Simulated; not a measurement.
# Be2GeSe4, r2SCAN: a self-consistent calculation at fixed positions

Program: an electronic-structure code (development build), plane waves with its own PAW datasets. The cell is a known structure type with other elements put in, at an estimated volume. It was generated, and needn't be a real material.

## Input

Lengths are in Å, energies in eV and positions fractional. Keys for the starting density, mixing and convergence are left out.

```yaml
crystal:
  lattice:
    - [0.0, 5.197019, 0.0]
    - [5.197019, 0.0, 0.0]
    - [2.59851, 2.59851, -5.15159]
  atoms:
    - { symbol: Be, position: [0.75, 0.25, 0.5] }
    - { symbol: Be, position: [0.5, 0.5, 0.0] }
    - { symbol: Ge, position: [0.25, 0.75, 0.5] }
    - { symbol: Se, position: [0.1197, 0.6891, 0.2354] }
    - { symbol: Se, position: [0.3109, 0.3551, 0.7646] }
    - { symbol: Se, position: [0.6449, 0.0755, 0.2354] }
    - { symbol: Se, position: [0.9245, 0.8803, 0.7646] }
kpoints:
  mp_grid: { grid: [4, 4, 4], shift: [0.0, 0.0, 0.0] }
magnetization:
  spin_polarized: false
scf:
  occupations: { method: fermi_dirac }
  lower_state_search: "off"
hamiltonian:
  pseudopotentials: { kind: paw }
  xc: r2scan
basis:
  ecutwfc: 500
```

## Result

- Free energy: -26404.1422 eV per cell, -3772.0203 eV per atom (its zero depends on the PAW datasets)
- Energy extrapolated to zero smearing: -26404.1422 eV per cell
- Valence electrons: 82
- k-points at the start of the run: 14
- Spin: not polarised

Electrons near each atom are the smooth valence density's integral over a sphere (radii in Å: Be 1.31, Ge 1.40, Se 1.40). The spheres may overlap, only waves up to 11 Å⁻¹ are summed, and the values aren't ionic charges.

| Atom | Electrons |
|---|---|
| Be 1 | 1.53 |
| Be 2 | 1.57 |
| Ge 3 | 13.90 |
| Se 4 | 15.25 |
| Se 5 | 15.25 |
| Se 6 | 15.25 |
| Se 7 | 15.25 |

Long-wave Fourier components of the smooth valence density, as its integral over the cell times exp(-iG·r), in electrons:

| h k l | d, Å | Re | Im |
|---|---|---|---|
| 0 0 1 | 5.152 | -6.90 | 0.00 |
| 0 1 0 | 4.640 | 7.41 | 15.4 |
| 0 1 1 | 4.640 | 7.41 | -15.4 |
| 1 0 0 | 4.640 | 7.41 | -15.4 |
| 1 0 1 | 4.640 | 7.41 | 15.4 |
| 1 1 1 | 3.675 | -9.14 | 0.00 |
| 1 -1 0 | 3.675 | -9.14 | 0.00 |
| 1 1 0 | 2.992 | 10.6 | 40.6 |
| 1 1 2 | 2.992 | 10.6 | -40.6 |
| 1 -1 1 | 2.992 | 10.6 | 40.6 |
| 1 -1 -1 | 2.992 | 10.6 | -40.6 |
| 0 1 -1 | 2.865 | -5.81 | -4.36 |
| 1 0 -1 | 2.865 | -5.81 | 4.36 |
| 0 1 2 | 2.865 | -5.81 | 4.36 |

This state isn't known to be the ground state.
